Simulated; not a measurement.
# Tl2S4Co4, r2SCAN: a self-consistent calculation at fixed positions

Program: an electronic-structure code (development build), plane waves with its own PAW datasets. The cell is a slab in vacuum. It was generated, and needn't be a real material.

## Input

Lengths are in Å, energies in eV and positions fractional. Keys for the starting density, mixing and convergence are left out.

```yaml
crystal:
  lattice:
    - [3.638365, 0.0, 0.0]
    - [-1.96755, 7.074686, 0.0]
    - [0.0, 0.0, 23.40946904]
  atoms:
    - { symbol: Tl, position: [0.024677, 0.004979, 0.36310093] }
    - { symbol: Tl, position: [0.136292, 0.17109, 0.51750225] }
    - { symbol: S, position: [0.435221, 0.83669, 0.4594107] }
    - { symbol: S, position: [0.545812, 0.983077, 0.62099497] }
    - { symbol: S, position: [0.684723, 0.372761, 0.40853973] }
    - { symbol: S, position: [0.768142, 0.547303, 0.56830631] }
    - { symbol: Co, position: [0.787468, 0.645326, 0.4749935] }
    - { symbol: Co, position: [0.954197, 0.782605, 0.63689907] }
    - { symbol: Co, position: [0.277681, 0.569447, 0.40155681] }
    - { symbol: Co, position: [0.360542, 0.692366, 0.56024936] }
kpoints:
  mp_grid: { grid: [5, 3, 1], shift: [0.0, 0.5, 0.0] }
magnetization:
  spin_polarized: false
scf:
  occupations: { method: fermi_dirac, width: 0.0413 }
  lower_state_search: "off"
hamiltonian:
  pseudopotentials: { kind: paw }
  xc: r2scan
efield:
  axis: 3
  dipole_correction: true
basis:
  ecutwfc: 500
```

## Result

- Free energy: -47064.9811 eV per cell, -4706.4981 eV per atom (its zero depends on the PAW datasets)
- Energy extrapolated to zero smearing: -47064.9501 eV per cell
- Valence electrons: 118
- k-points at the start of the run: 8
- Spin: not polarised

Electrons near each atom are the smooth valence density's integral over a sphere (radii in Å: Tl 1.40, S 1.32, Co 1.39). The spheres may overlap, only waves up to 11 Å⁻¹ are summed, and the values aren't ionic charges.

| Atom | Electrons |
|---|---|
| Tl 1 | 11.15 |
| Tl 2 | 11.13 |
| S 3 | 5.43 |
| S 4 | 5.24 |
| S 5 | 5.30 |
| S 6 | 5.68 |
| Co 7 | 16.85 |
| Co 8 | 16.46 |
| Co 9 | 16.61 |
| Co 10 | 17.05 |

Long-wave Fourier components of the smooth valence density, as the integral over the cell of the density times exp(-iG·r), in electrons:

| h k l | d, Å | Re | Im |
|---|---|---|---|
| 0 0 1 | 23.410 | -98.7 | 0.15 |
| 0 0 2 | 11.705 | 52.3 | 0.52 |
| 0 0 3 | 7.803 | -5.14 | -1.88 |
| 0 1 0 | 7.075 | -10.7 | 42.3 |
| 0 1 1 | 6.772 | 0.60 | -29.4 |
| 0 1 -1 | 6.772 | 25.4 | -39.8 |
| 0 1 2 | 6.055 | -0.69 | 6.82 |
| 0 1 -2 | 6.055 | -32.9 | 25.7 |
| 0 0 4 | 5.852 | -20.4 | 2.58 |
| 0 1 3 | 5.241 | 6.66 | 13.6 |
| 0 1 -3 | 5.241 | 24.1 | -8.70 |
| 0 0 5 | 4.682 | 19.2 | -1.00 |
| 0 1 4 | 4.509 | -9.74 | -21.4 |
| 0 1 -4 | 4.509 | -1.19 | -3.48 |

This state isn't known to be the ground state. Spin polarisation was switched off, and a magnetic state may lie much lower.
